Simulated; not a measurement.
# HoSi2Au2, a composed functional: a self-consistent calculation at fixed positions

Program: an electronic-structure code (development build), plane waves with its own PAW datasets. The cell is a known structure type with other elements put in, at an estimated volume. It was generated, and needn't be a real material.

## Input

Lengths are in Å, energies in eV and positions fractional. Keys for the starting density, mixing and convergence are left out.

```yaml
crystal:
  lattice:
    - [0.0, 4.169607, 0.0]
    - [4.169607, 0.0, 0.0]
    - [2.084804, 2.084804, -4.994439]
  atoms:
    - { symbol: Ho, position: [0.0, 0.0, 0.0] }
    - { symbol: Si, position: [0.39, 0.39, 0.22] }
    - { symbol: Si, position: [0.61, 0.61, 0.78] }
    - { symbol: Au, position: [0.75, 0.25, 0.5] }
    - { symbol: Au, position: [0.25, 0.75, 0.5] }
kpoints:
  mp_grid: { grid: [5, 5, 4], shift: [0.5, 0.5, 0.5] }
magnetization:
  spin_polarized: false
scf:
  occupations: { method: cold, width: 0.101 }
hamiltonian:
  pseudopotentials: { kind: paw }
  xc: { exchange: r2scan, correlation: pbesol }
basis:
  ecutwfc: 500
```

## Result

- Free energy: -38979.0438 eV per cell, -7795.8088 eV per atom (its zero depends on the PAW datasets)
- Energy extrapolated to zero smearing: -38979.0240 eV per cell
- Valence electrons: 67
- k-points at the start of the run: 50 (the crystal's symmetry wasn't imposed)
- Spin: not polarised

Electrons near each atom are the smooth valence density's integral over a sphere (radii in Å: Ho 1.40, Si 1.40, Au 1.40). The spheres may overlap, only waves up to 11 Å⁻¹ are summed, and the values aren't ionic charges.

| Atom | Electrons |
|---|---|
| Ho 1 | 18.91 |
| Si 2 | 3.86 |
| Si 3 | 3.86 |
| Au 4 | 18.18 |
| Au 5 | 18.18 |

Long-wave Fourier components of the smooth valence density, as its integral over the cell times exp(-iG·r), in electrons:

| h k l | d, Å | Re | Im |
|---|---|---|---|
| 0 0 1 | 4.994 | -13.1 | 0.00 |
| 0 1 1 | 3.848 | 12.7 | 0.00 |
| 1 0 1 | 3.848 | 12.7 | 0.00 |
| 0 1 0 | 3.848 | 12.7 | 0.00 |
| 1 0 0 | 3.848 | 12.7 | 0.00 |
| 1 -1 0 | 2.948 | -7.71 | 0.00 |
| 1 1 1 | 2.948 | -7.72 | 0.00 |
| 0 1 2 | 2.602 | 12.7 | 0.00 |
| 1 0 2 | 2.602 | 12.7 | 0.00 |
| 0 1 -1 | 2.602 | 12.7 | 0.00 |
| 1 0 -1 | 2.602 | 12.7 | 0.00 |
| 1 1 2 | 2.539 | 32.0 | 0.00 |
| 1 -1 1 | 2.539 | 32.0 | 0.00 |
| 1 -1 -1 | 2.539 | 32.0 | 0.00 |

This state isn't known to be the ground state.
